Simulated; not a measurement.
# K2Br10, BLYP: a self-consistent calculation at fixed positions

Program: an electronic-structure code (development build), plane waves with its own PAW datasets. The cell is a slab in vacuum. It was generated, and needn't be a real material.

## Input

Lengths are in Å, energies in eV and positions fractional. Keys for the starting density, mixing and convergence are left out.

```yaml
crystal:
  lattice:
    - [11.657317, 0.0, 0.0]
    - [-2.896667, -9.772446, 0.0]
    - [0.0, 0.0, 13.660618]
  atoms:
    - { symbol: K, position: [0.437648, 0.040448, 0.071611] }
    - { symbol: K, position: [0.986206, 0.787508, 0.168655] }
    - { symbol: Br, position: [0.237197, 0.696456, 0.035694] }
    - { symbol: Br, position: [0.73836, 0.222738, 0.064613] }
    - { symbol: Br, position: [0.990246, 0.317641, 0.203375] }
    - { symbol: Br, position: [0.305552, 0.755481, 0.226105] }
    - { symbol: Br, position: [0.153109, 0.357108, 0.292923] }
    - { symbol: Br, position: [0.394995, 0.473312, 0.052925] }
    - { symbol: Br, position: [0.526187, 0.365021, 0.063558] }
    - { symbol: Br, position: [0.732353, 0.995103, 0.112675] }
    - { symbol: Br, position: [0.695997, 0.758275, 0.159094] }
    - { symbol: Br, position: [0.146825, 0.056732, 0.0688] }
kpoints:
  mp_grid: { grid: [2, 2, 1], shift: [0.5, 0.0, 0.0] }
magnetization:
  spin_polarized: false
scf:
  occupations: { method: cold, width: 0.0154 }
  lower_state_search: "off"
hamiltonian:
  pseudopotentials: { kind: paw }
  xc: blyp
basis:
  ecutwfc: 420
```

## Result

- Free energy: -31039.5820 eV per cell, -2586.6318 eV per atom (its zero depends on the PAW datasets)
- Energy extrapolated to zero smearing: -31039.5822 eV per cell
- Valence electrons: 88
- k-points at the start of the run: 2
- Spin: not polarised

Electrons near each atom are the smooth valence density's integral over a sphere (radii in Å: K 1.40, Br 1.40). The spheres may overlap, only waves up to 11 Å⁻¹ are summed, and the values aren't ionic charges.

| Atom | Electrons |
|---|---|
| K 1 | 7.79 |
| K 2 | 7.78 |
| Br 3 | 5.84 |
| Br 4 | 6.06 |
| Br 5 | 6.09 |
| Br 6 | 5.85 |
| Br 7 | 6.10 |
| Br 8 | 6.18 |
| Br 9 | 6.22 |
| Br 10 | 6.10 |
| Br 11 | 6.05 |
| Br 12 | 5.97 |

Long-wave Fourier components of the smooth valence density, as its integral over the cell times exp(-iG·r), in electrons:

| h k l | d, Å | Re | Im |
|---|---|---|---|
| 0 0 1 | 13.661 | 53.2 | -52.5 |
| 1 0 0 | 11.177 | -1.79 | -9.12 |
| 0 1 0 | 9.772 | 4.75 | -0.45 |
| 1 -1 0 | 8.680 | -3.55 | 6.31 |
| 1 0 1 | 8.650 | -14.6 | -7.86 |
| 1 0 -1 | 8.650 | -6.58 | 4.70 |
| 0 1 1 | 7.948 | 11.0 | -3.33 |
| 0 1 -1 | 7.948 | 4.77 | 1.10 |
| 1 -1 1 | 7.326 | 5.86 | -3.35 |
| 1 -1 -1 | 7.326 | -10.3 | -6.11 |
| 0 0 2 | 6.830 | 5.68 | -45.0 |
| 1 1 0 | 6.498 | 5.92 | 8.91 |
| 1 1 1 | 5.868 | 13.8 | 11.9 |
| 1 1 -1 | 5.868 | 8.37 | 6.92 |

This state isn't known to be the ground state.
